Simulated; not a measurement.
# YSn3, PBE0: a self-consistent calculation at fixed positions

Program: an electronic-structure code (development build), plane waves with its own PAW datasets. The cell is a known structure type with other elements put in, at an estimated volume, with no exact symmetry. It was generated, and needn't be a real material.

## Input

Lengths are in Å, energies in eV and positions fractional. Keys for the starting density, mixing and convergence are left out.

```yaml
crystal:
  lattice:
    - [4.66652544, -0.04877978, 0.00659956]
    - [-0.04877978, 4.69902064, 0.05128666]
    - [0.00659956, 0.05128666, 4.77166137]
  atoms:
    - { symbol: "Y", position: [0.942762, 0.91615, 0.990584] }
    - { symbol: Sn, position: [0.983716, 0.489619, 0.403781] }
    - { symbol: Sn, position: [0.410323, 0.911781, 0.492487] }
    - { symbol: Sn, position: [0.498528, 0.575208, 0.036359] }
kpoints:
  mp_grid: { grid: [2, 2, 2], shift: [0, 0, 0] }
magnetization:
  spin_polarized: false
scf:
  occupations: { method: fermi_dirac, width: 0.0169 }
hamiltonian:
  pseudopotentials: { kind: paw }
  xc: pbe0
basis:
  ecutwfc: 420
```

## Result

The hybrid ran on the mesh above. Its free energy and density were then corrected to a 4×4×4 mesh, by adding the change that a PBE run showed between the two meshes.

- Free energy: -21932.8759 eV per cell, -5483.2190 eV per atom (its zero depends on the PAW datasets)
- Valence electrons: 53
- k-points at the start of the run: 8
- Spin: not polarised

Electrons near each atom are the smooth valence density's integral over a sphere (radii in Å: Y 1.40, Sn 1.40). The spheres may overlap, only waves up to 11 Å⁻¹ are summed, and the values aren't ionic charges.

| Atom | Electrons |
|---|---|
| Y 1 | 9.02 |
| Sn 2 | 12.34 |
| Sn 3 | 12.32 |
| Sn 4 | 12.49 |

Long-wave Fourier components of the smooth valence density, as its integral over the cell times exp(-iG·r), in electrons:

| h k l | d, Å | Re | Im |
|---|---|---|---|
| 0 0 1 | 4.771 | -1.49 | -8.78 |
| 0 1 0 | 4.697 | -4.68 | 13.9 |
| 1 0 0 | 4.666 | -2.05 | -2.07 |
| 0 1 1 | 3.384 | -2.32 | 9.64 |
| 1 -1 0 | 3.345 | -4.15 | 2.66 |
| 1 0 1 | 3.341 | -2.85 | 3.60 |
| 1 0 -1 | 3.330 | -3.20 | 8.34 |
| 0 1 -1 | 3.312 | -3.72 | -3.90 |
| 1 1 0 | 3.276 | -1.18 | -8.80 |
| 1 -1 -1 | 2.756 | 24.2 | -0.46 |
| 1 1 1 | 2.723 | 16.6 | 11.0 |
| 1 -1 1 | 2.722 | 25.2 | 6.17 |
| 1 1 -1 | 2.679 | 20.2 | 4.90 |
| 0 0 2 | 2.385 | 18.4 | 4.20 |

This state isn't known to be the ground state.
